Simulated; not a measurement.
# KBr, a composed functional: a self-consistent calculation at fixed positions

Program: an electronic-structure code (development build), plane waves with its own PAW datasets. The system is an isolated atom, molecule or cluster in a periodic box.

## Input

Lengths are in Å, energies in eV and positions fractional. Keys for the starting density, mixing and convergence are left out.

```yaml
crystal:
  lattice:
    - [12.941397, 0.0, 0.0]
    - [0.0, 10.725184, 0.0]
    - [0.0, 0.0, 11.411377]
  atoms:
    - { symbol: K, position: [0.475493, 0.208878, 0.368294] }
    - { symbol: Br, position: [0.241985, 0.359996, 0.513932] }
kpoints:
  mp_grid: { grid: [1, 1, 1], shift: [0.0, 0.0, 0.0] }
magnetization:
  spin_polarized: false
scf:
  occupations: { method: fermi_dirac }
  lower_state_search: "off"
hamiltonian:
  pseudopotentials: { kind: paw }
  xc: { exchange: { rpw86: 0.26, rpbe: 0.74 }, correlation: pbe }
basis:
  ecutwfc: 420
```

## Result

- Free energy: -4343.6200 eV per cell, -2171.8100 eV per atom (its zero depends on the PAW datasets)
- Energy extrapolated to zero smearing: -4343.6180 eV per cell
- Valence electrons: 16
- k-points at the start of the run: 1
- Spin: not polarised

Electrons near each atom are the smooth valence density's integral over a sphere (radii in Å: K 1.40, Br 1.40). The spheres may overlap, only waves up to 11 Å⁻¹ are summed, and the values aren't ionic charges.

| Atom | Electrons |
|---|---|
| K 1 | 7.75 |
| Br 2 | 5.98 |

Long-wave Fourier components of the smooth valence density, as its integral over the cell times exp(-iG·r), in electrons:

| h k l | d, Å | Re | Im |
|---|---|---|---|
| 1 0 0 | 12.941 | -7.53 | -8.63 |
| 0 0 1 | 11.411 | -12.6 | -5.19 |
| 0 1 0 | 10.725 | -2.57 | -13.1 |
| 1 0 1 | 8.559 | 4.54 | 13.2 |
| 1 0 -1 | 8.559 | 5.16 | 2.06 |
| 1 1 0 | 8.258 | -8.48 | 11.1 |
| 1 -1 0 | 8.258 | 4.32 | -3.07 |
| 0 1 1 | 7.815 | -2.05 | 8.34 |
| 0 1 -1 | 7.815 | 7.87 | 11.9 |
| 1 1 1 | 6.690 | 11.7 | -6.58 |
| 1 1 -1 | 6.690 | 2.36 | -10.1 |
| 1 -1 1 | 6.690 | -9.91 | 1.74 |
| 1 -1 -1 | 6.690 | 1.51 | -0.15 |
| 2 0 0 | 6.471 | 0.77 | 1.73 |

This state isn't known to be the ground state.
